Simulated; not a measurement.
# SrHg2Ge2, a composed functional: a self-consistent calculation at fixed positions

Program: an electronic-structure code (development build), plane waves with its own PAW datasets. The cell is a known structure type with other elements put in, at an estimated volume. It was generated, and needn't be a real material.

## Input

Lengths are in Å, energies in eV and positions fractional. Keys for the starting density, mixing and convergence are left out.

```yaml
crystal:
  lattice:
    - [2.242622, 3.884331, 0.0]
    - [-2.242622, 3.884331, 0.0]
    - [0.0, 0.0, 7.450324]
  atoms:
    - { symbol: Sr, position: [0.0, 0.0, 0.0] }
    - { symbol: Hg, position: [0.3333, 0.3334, 0.6308] }
    - { symbol: Hg, position: [0.6667, 0.6666, 0.3692] }
    - { symbol: Ge, position: [0.3333, 0.3334, 0.2508] }
    - { symbol: Ge, position: [0.6667, 0.6666, 0.7492] }
kpoints:
  mp_grid: { grid: [3, 3, 2], shift: [0, 0, 0] }
magnetization:
  spin_polarized: false
scf:
  occupations: { method: fermi_dirac }
hamiltonian:
  pseudopotentials: { kind: paw }
  xc: { exchange: pbesol, correlation: pbesol, exx: { coeff: 0.449 } }
basis:
  ecutwfc: 420
```

## Result

The hybrid ran on the mesh above. Its free energy and density were then corrected to a 5×5×3 mesh, by adding the change that a PBEsol run showed between the two meshes.

- Free energy: -39558.6757 eV per cell, -7911.7351 eV per atom (its zero depends on the PAW datasets)
- Valence electrons: 78
- k-points at the start of the run: 8
- Spin: not polarised

Electrons near each atom are the smooth valence density's integral over a sphere (radii in Å: Sr 1.40, Hg 1.40, Ge 1.40). The spheres may overlap, only waves up to 11 Å⁻¹ are summed, and the values aren't ionic charges.

| Atom | Electrons |
|---|---|
| Sr 1 | 8.04 |
| Hg 2 | 18.62 |
| Hg 3 | 18.62 |
| Ge 4 | 12.84 |
| Ge 5 | 12.84 |

Long-wave Fourier components of the smooth valence density, as its integral over the cell times exp(-iG·r), in electrons:

| h k l | d, Å | Re | Im |
|---|---|---|---|
| 0 0 1 | 7.450 | -16.7 | 0.00 |
| 0 1 0 | 3.884 | -20.0 | 0.00 |
| 1 0 0 | 3.884 | -20.0 | 0.00 |
| 1 1 0 | 3.884 | -20.0 | 0.00 |
| 0 0 2 | 3.725 | -17.9 | 0.00 |
| 0 1 1 | 3.444 | 14.3 | 0.00 |
| 0 1 -1 | 3.444 | 15.1 | 0.00 |
| 1 0 1 | 3.444 | 14.3 | 0.00 |
| 1 0 -1 | 3.444 | 15.1 | 0.00 |
| 1 1 1 | 3.444 | 15.1 | 0.00 |
| 1 1 -1 | 3.444 | 14.3 | 0.00 |
| 0 1 2 | 2.689 | -5.55 | 0.00 |
| 0 1 -2 | 2.689 | 33.3 | 0.00 |
| 1 0 2 | 2.689 | -5.57 | 0.00 |

This state isn't known to be the ground state.
